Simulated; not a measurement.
# Si2Co2Ho, RPBE: a self-consistent calculation at fixed positions

Program: an electronic-structure code (development build), plane waves with its own PAW datasets. The cell is a known structure type with other elements put in, then strained and with its atoms displaced. It was generated, and needn't be a real material.

## Input

Lengths are in Å, energies in eV and positions fractional. Keys for the starting density, mixing and convergence are left out.

```yaml
crystal:
  lattice:
    - [-0.005937, 4.074983, 0.008166]
    - [4.094568, -0.005937, -0.007578]
    - [2.053196, 2.024954, -4.796899]
  atoms:
    - { symbol: Si, position: [0.381349, 0.325051, 0.263303] }
    - { symbol: Si, position: [0.59771, 0.620502, 0.718911] }
    - { symbol: Co, position: [0.729494, 0.216304, 0.51605] }
    - { symbol: Co, position: [0.219156, 0.714142, 0.498994] }
    - { symbol: Ho, position: [0.978374, 0.976361, 0.025483] }
kpoints:
  mp_grid: { grid: [5, 5, 4], shift: [0.0, 0.5, 0.0] }
magnetization:
  spin_polarized: false
scf:
  occupations: { method: fermi_dirac }
  lower_state_search: "off"
hamiltonian:
  pseudopotentials: { kind: paw }
  xc: rpbe
basis:
  ecutwfc: 420
```

## Result

- Free energy: -22871.5020 eV per cell, -4574.3004 eV per atom (its zero depends on the PAW datasets)
- Energy extrapolated to zero smearing: -22871.1085 eV per cell
- Valence electrons: 63
- k-points at the start of the run: 51
- Spin: not polarised

Electrons near each atom are the smooth valence density's integral over a sphere (radii in Å: Si 1.40, Co 1.39, Ho 1.40). The spheres may overlap, only waves up to 11 Å⁻¹ are summed, and the values aren't ionic charges.

| Atom | Electrons |
|---|---|
| Si 1 | 3.58 |
| Si 2 | 3.71 |
| Co 3 | 16.93 |
| Co 4 | 16.92 |
| Ho 5 | 18.93 |

Long-wave Fourier components of the smooth valence density, as its integral over the cell times exp(-iG·r), in electrons:

| h k l | d, Å | Re | Im |
|---|---|---|---|
| 0 0 1 | 4.797 | -13.6 | -1.37 |
| 0 1 1 | 3.771 | 14.7 | -0.49 |
| 0 1 0 | 3.761 | 13.1 | 1.88 |
| 1 0 0 | 3.756 | 13.5 | 2.07 |
| 1 0 1 | 3.745 | 11.3 | -0.88 |
| 1 -1 0 | 2.893 | -9.69 | 1.05 |
| 1 1 1 | 2.884 | -8.40 | -5.88 |
| 0 1 2 | 2.525 | 10.0 | -2.10 |
| 1 0 -1 | 2.521 | 12.7 | 3.57 |
| 0 1 -1 | 2.516 | 11.2 | 3.43 |
| 1 0 2 | 2.511 | 15.8 | -1.78 |
| 1 -1 -1 | 2.483 | 34.2 | 1.47 |
| 1 1 0 | 2.472 | 32.0 | 11.6 |
| 1 1 2 | 2.472 | 32.7 | 5.77 |

This state isn't known to be the ground state.
